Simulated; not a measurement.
# F6TiAg, PBE +U: a self-consistent calculation at fixed positions

Program: an electronic-structure code (development build), plane waves with its own PAW datasets. The cell is strained, with displaced atoms. It was generated, and needn't be a real material.

## Input

Lengths are in Å, energies in eV and positions fractional. Keys for the starting density, mixing and convergence are left out.

```yaml
crystal:
  lattice:
    - [5.095233, -0.052187, -0.005285]
    - [-2.475244, 4.515284, 0.01623]
    - [-0.098824, -2.95051, 4.781936]
  atoms:
    - { symbol: F, position: [0.536828, 0.419201, 0.731627], spin: 0.0 }
    - { symbol: F, position: [0.374974, 0.509556, 0.278486], spin: 0.0 }
    - { symbol: Ti, position: [0.522126, 0.989926, 0.495798], spin: 1.0 }
    - { symbol: F, position: [0.299071, 0.894303, 0.759623], spin: 0.0 }
    - { symbol: F, position: [0.725795, 0.098725, 0.27218], spin: 0.0 }
    - { symbol: F, position: [0.86944, 0.127209, 0.68964], spin: 0.0 }
    - { symbol: F, position: [0.140873, 0.876697, 0.281549], spin: 0.0 }
    - { symbol: Ag, position: [0.021617, 0.013025, 0.001358], spin: 0.0 }
kpoints:
  mp_grid: { grid: [4, 5, 4], shift: [0.5, 0.0, 0.5] }
magnetization:
  spin_polarized: true
scf:
  occupations: { method: fermi_dirac }
hamiltonian:
  pseudopotentials: { kind: paw }
  xc: pbe
  hubbard:
    projectors: all-electron-ortho-atomic
    sites: [{ species: Ti, l: d, u_eff: 6.68 }]
basis:
  ecutwfc: 420
```

## Result

- Free energy: -14937.6241 eV per cell, -1867.2030 eV per atom (its zero depends on the PAW datasets)
- Energy extrapolated to zero smearing: -14937.5671 eV per cell
- Valence electrons: 73
- k-points at the start of the run: 40
- Spin: collinear
- Total spin moment of the cell: about 1.0 μB

Electrons near each atom are the smooth valence density's integral over a sphere (radii in Å: F 0.96, Ti 1.40, Ag 1.40). The spheres may overlap, only waves up to 11 Å⁻¹ are summed, and the values aren't ionic charges. The spin moments are the program's own, from other spheres that don't overlap.

| Atom | Electrons | Spin moment, μB |
|---|---|---|
| F 1 | 6.68 | 0.07 |
| F 2 | 6.76 | 0.07 |
| Ti 3 | 12.68 | 0.00 |
| F 4 | 6.72 | 0.10 |
| F 5 | 6.79 | 0.04 |
| F 6 | 6.81 | 0.02 |
| F 7 | 6.73 | 0.06 |
| Ag 8 | 17.91 | 0.53 |

Eigenvalues of the Hubbard occupation matrices (spin up; spin down):

- Ti 3 3d: 0.12 0.14 0.14 0.24 0.27; 0.12 0.14 0.15 0.24 0.27

Long-wave Fourier components of the smooth valence density, as the integral over the cell of the density times exp(-iG·r), in electrons:

| h k l | d, Å | Re | Im |
|---|---|---|---|
| 0 0 1 | 4.791 | 0.57 | -0.58 |
| 0 1 -1 | 4.271 | 0.79 | 0.20 |
| 1 -1 0 | 4.244 | 4.96 | 2.26 |
| 1 0 0 | 4.239 | 1.20 | -3.93 |
| 0 1 0 | 3.828 | 29.3 | -3.10 |
| 1 0 -1 | 3.786 | 23.9 | -1.88 |
| 1 -1 1 | 3.738 | 26.0 | -4.53 |
| 1 -1 -1 | 2.810 | 13.7 | -3.94 |
| 0 1 -2 | 2.789 | 17.7 | 0.67 |
| 1 0 1 | 2.788 | 15.3 | -5.75 |
| 1 1 -1 | 2.587 | 2.53 | -4.94 |
| 1 -2 1 | 2.574 | 6.15 | -0.18 |
| 2 -1 0 | 2.547 | 1.83 | -3.77 |
| 0 1 1 | 2.434 | 7.17 | 0.15 |

This state isn't known to be the ground state.
